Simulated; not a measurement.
# ZrCs2P6, Hartree-Fock: a self-consistent calculation at fixed positions

Program: an electronic-structure code (development build), plane waves with its own PAW datasets. The cell is a known structure type with other elements put in, at an estimated volume. It was generated, and needn't be a real material.

## Input

Lengths are in Å, energies in eV and positions fractional. Keys for the starting density, mixing and convergence are left out.

```yaml
crystal:
  lattice:
    - [3.407543, 5.902034, 0.0]
    - [-3.407543, 5.902034, 0.0]
    - [0.0, 0.0, 5.332618]
  atoms:
    - { symbol: Zr, position: [0.0, 0.0, 0.0] }
    - { symbol: Cs, position: [0.3333, 0.3334, 0.692] }
    - { symbol: Cs, position: [0.6667, 0.6666, 0.308] }
    - { symbol: P, position: [0.16, 0.68, 0.198] }
    - { symbol: P, position: [0.16, 0.16, 0.198] }
    - { symbol: P, position: [0.68, 0.16, 0.198] }
    - { symbol: P, position: [0.84, 0.32, 0.802] }
    - { symbol: P, position: [0.32, 0.84, 0.802] }
    - { symbol: P, position: [0.84, 0.84, 0.802] }
kpoints:
  mp_grid: { grid: [2, 2, 2], shift: [0, 0, 0] }
magnetization:
  spin_polarized: false
scf:
  occupations: { method: fermi_dirac }
hamiltonian:
  pseudopotentials: { kind: paw }
  xc: hf
basis:
  ecutwfc: 420
```

## Result

The hybrid ran on the mesh above. Its free energy and density were then corrected to a 3×3×4 mesh, by adding the change that a PBE run showed between the two meshes.

- Free energy: -19785.0842 eV per cell, -2198.3427 eV per atom (its zero depends on the PAW datasets)
- Valence electrons: 60
- k-points at the start of the run: 6
- Spin: not polarised

Electrons near each atom are the smooth valence density's integral over a sphere (radii in Å: Zr 1.40, Cs 1.40, P 1.39). The spheres may overlap, only waves up to 11 Å⁻¹ are summed, and the values aren't ionic charges.

| Atom | Electrons |
|---|---|
| Zr 1 | 11.91 |
| Cs 2 | 6.74 |
| Cs 3 | 6.74 |
| P 4 | 4.47 |
| P 5 | 4.48 |
| P 6 | 4.48 |
| P 7 | 4.47 |
| P 8 | 4.48 |
| P 9 | 4.48 |

Long-wave Fourier components of the smooth valence density, as its integral over the cell times exp(-iG·r), in electrons:

| h k l | d, Å | Re | Im |
|---|---|---|---|
| 0 1 0 | 5.902 | 8.28 | 0.00 |
| 1 0 0 | 5.902 | 8.28 | 0.00 |
| 1 1 0 | 5.902 | 8.28 | 0.00 |
| 0 0 1 | 5.333 | 12.0 | 0.00 |
| 0 1 1 | 3.957 | 13.8 | 0.00 |
| 0 1 -1 | 3.957 | 7.34 | 0.00 |
| 1 0 1 | 3.957 | 13.8 | 0.00 |
| 1 0 -1 | 3.957 | 7.24 | 0.00 |
| 1 1 1 | 3.957 | 7.24 | 0.00 |
| 1 1 -1 | 3.957 | 13.8 | 0.00 |
| 1 2 0 | 3.408 | 10.4 | 0.00 |
| 1 -1 0 | 3.408 | 10.4 | 0.00 |
| 2 1 0 | 3.408 | 10.4 | 0.00 |
| 0 2 0 | 2.951 | -1.83 | 0.00 |

This state isn't known to be the ground state.
